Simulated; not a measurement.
# InHo3N, a composed functional: a self-consistent calculation at fixed positions

Program: an electronic-structure code (development build), plane waves with its own PAW datasets. The cell is a known structure type with other elements put in, at an estimated volume. It was generated, and needn't be a real material.

## Input

Lengths are in Å, energies in eV and positions fractional. Keys for the starting density, mixing and convergence are left out.

```yaml
crystal:
  lattice:
    - [4.793738, 0.0, 0.0]
    - [0.0, 4.793738, 0.0]
    - [0.0, 0.0, 4.793738]
  atoms:
    - { symbol: In, position: [0.0, 0.0, 0.0] }
    - { symbol: Ho, position: [0.5, 0.5, 0.0] }
    - { symbol: Ho, position: [0.0, 0.5, 0.5] }
    - { symbol: Ho, position: [0.5, 0.0, 0.5] }
    - { symbol: "N", position: [0.5, 0.5, 0.5] }
kpoints:
  mp_grid: { grid: [4, 4, 4], shift: [0.0, 0.0, 0.0] }
magnetization:
  spin_polarized: false
scf:
  occupations: { method: fermi_dirac, width: 0.0516 }
  lower_state_search: standard
hamiltonian:
  pseudopotentials: { kind: paw }
  xc: { exchange: r2scan, correlation: pbe }
basis:
  ecutwfc: 500
```

## Result

- Free energy: -39979.5540 eV per cell, -7995.9108 eV per atom (its zero depends on the PAW datasets)
- Energy extrapolated to zero smearing: -39979.3516 eV per cell
- Valence electrons: 81
- k-points at the start of the run: 36 (the crystal's symmetry wasn't imposed)
- Spin: not polarised

Electrons near each atom are the smooth valence density's integral over a sphere (radii in Å: In 1.40, Ho 1.40, N 1.02). The spheres may overlap, only waves up to 11 Å⁻¹ are summed, and the values aren't ionic charges.

| Atom | Electrons |
|---|---|
| In 1 | 11.57 |
| Ho 2 | 18.95 |
| Ho 3 | 18.95 |
| Ho 4 | 18.95 |
| N 5 | 4.92 |

Long-wave Fourier components of the smooth valence density, as its integral over the cell times exp(-iG·r), in electrons:

| h k l | d, Å | Re | Im |
|---|---|---|---|
| 0 0 1 | 4.794 | -11.2 | 0.00 |
| 0 1 0 | 4.794 | -11.2 | 0.00 |
| 1 0 0 | 4.794 | -11.2 | 0.00 |
| 0 1 1 | 3.390 | -2.31 | 0.00 |
| 0 1 -1 | 3.390 | -2.32 | 0.00 |
| 1 0 1 | 3.390 | -2.31 | 0.00 |
| 1 0 -1 | 3.390 | -2.32 | 0.00 |
| 1 1 0 | 3.390 | -2.31 | 0.00 |
| 1 -1 0 | 3.390 | -2.32 | 0.00 |
| 1 1 1 | 2.768 | 41.9 | 0.00 |
| 1 1 -1 | 2.768 | 42.0 | 0.00 |
| 1 -1 1 | 2.768 | 42.0 | 0.00 |
| 1 -1 -1 | 2.768 | 42.0 | 0.00 |
| 0 0 2 | 2.397 | 42.9 | 0.00 |

This state isn't known to be the ground state.
